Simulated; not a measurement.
# La2Cs2Nb4O14Ga, a composed functional: a self-consistent calculation at fixed positions

Program: an electronic-structure code (development build), plane waves with its own PAW datasets. The cell is a crystal's, with a point defect. It was generated, and needn't be a real material. It carries a charge of +1 e.

## Input

Lengths are in Å, energies in eV and positions fractional. Keys for the starting density, mixing and convergence are left out.

```yaml
crystal:
  lattice:
    - [8.112736, 0.048112, -0.029911]
    - [0.024056, 4.059802, 0.008362]
    - [4.013659, 0.047935, 11.633053]
  atoms:
    - { symbol: La, position: [0.002278, 0.000514, 0.999607] }
    - { symbol: La, position: [0.496013, 0.998271, 0.000936] }
    - { symbol: Cs, position: [0.250665, 0.007857, 0.500418] }
    - { symbol: Cs, position: [0.744997, 0.007977, 0.502403] }
    - { symbol: Nb, position: [0.146422, 0.488755, 0.205309] }
    - { symbol: Nb, position: [0.64589, 0.49963, 0.202369] }
    - { symbol: Nb, position: [0.346209, 0.488504, 0.802787] }
    - { symbol: Nb, position: [0.851579, 0.495871, 0.799379] }
    - { symbol: O, position: [0.413556, 0.493163, 0.164829] }
    - { symbol: O, position: [0.919485, 0.501671, 0.166152] }
    - { symbol: O, position: [0.165953, 0.010764, 0.16289] }
    - { symbol: O, position: [0.670594, 0.00144, 0.163409] }
    - { symbol: O, position: [0.081738, 0.503085, 0.837221] }
    - { symbol: O, position: [0.583788, 0.500074, 0.835037] }
    - { symbol: O, position: [0.333423, 0.006849, 0.836333] }
    - { symbol: O, position: [0.831369, 0.003365, 0.837301] }
    - { symbol: O, position: [0.074052, 0.498132, 0.35908] }
    - { symbol: O, position: [0.578794, 0.493811, 0.35591] }
    - { symbol: O, position: [0.424773, 0.511742, 0.644432] }
    - { symbol: O, position: [0.924307, 0.49932, 0.643909] }
    - { symbol: O, position: [0.246067, 0.507048, 0.00112] }
    - { symbol: O, position: [0.749787, 0.499493, 0.001298] }
    - { symbol: Ga, position: [0.870748, 0.991741, 0.23624] }
kpoints:
  mp_grid: { grid: [3, 5, 2], shift: [0.5, 0.0, 0.0] }
magnetization:
  spin_polarized: false
scf:
  occupations: { method: fermi_dirac }
  lower_state_search: "off"
hamiltonian:
  pseudopotentials: { kind: paw }
  xc:
    exchange: { pbe: { weight: 1.0, kappa: 0.839, mu: 0.1558 } }
    correlation: lda
total_charge: 1
basis:
  ecutwfc: 420
```

## Result

- Free energy: -53872.8001 eV per cell, -2342.2957 eV per atom (its zero depends on the PAW datasets)
- Energy extrapolated to zero smearing: -53872.7654 eV per cell
- Valence electrons: 188
- k-points at the start of the run: 16
- Spin: not polarised

Electrons near each atom are the smooth valence density's integral over a sphere (radii in Å: La 1.40, Cs 1.40, Nb 1.40, O 0.95, Ga 1.40). The spheres may overlap, only waves up to 11 Å⁻¹ are summed, and the values aren't ionic charges.

| Atom | Electrons |
|---|---|
| La 1 | 8.07 |
| La 2 | 7.99 |
| Cs 3 | 6.68 |
| Cs 4 | 6.69 |
| Nb 5 | 11.89 |
| Nb 6 | 11.84 |
| Nb 7 | 11.71 |
| Nb 8 | 11.74 |
| O 9 | 5.70 |
| O 10 | 5.79 |
| O 11 | 5.74 |
| O 12 | 5.76 |
| O 13 | 5.72 |
| O 14 | 5.70 |
| O 15 | 5.72 |
| O 16 | 5.71 |
| O 17 | 5.67 |
| O 18 | 5.67 |
| O 19 | 5.63 |
| O 20 | 5.66 |
| O 21 | 5.64 |
| O 22 | 5.63 |
| Ga 23 | 12.26 |

Long-wave Fourier components of the smooth valence density, as the integral over the cell of the density times exp(-iG·r), in electrons:

| h k l | d, Å | Re | Im |
|---|---|---|---|
| 0 0 1 | 11.648 | 40.9 | -12.5 |
| 1 0 0 | 7.679 | 8.72 | 8.30 |
| 1 0 1 | 7.643 | 9.62 | -8.00 |
| 0 0 2 | 5.824 | -31.4 | -1.15 |
| 1 0 -1 | 5.630 | -7.31 | 7.97 |
| 1 0 2 | 5.589 | -6.19 | -9.50 |
| 0 1 0 | 4.060 | -34.0 | -1.87 |
| 2 0 1 | 4.056 | -34.0 | 1.29 |
| 1 0 -2 | 4.053 | -8.86 | -6.82 |
| 1 0 3 | 4.027 | -8.56 | 5.16 |
| 0 0 3 | 3.883 | -38.2 | 11.1 |
| 2 0 0 | 3.839 | -6.63 | 9.48 |
| 0 1 1 | 3.838 | -4.26 | -9.99 |
| 0 1 -1 | 3.828 | -4.13 | 9.65 |

This state isn't known to be the ground state.
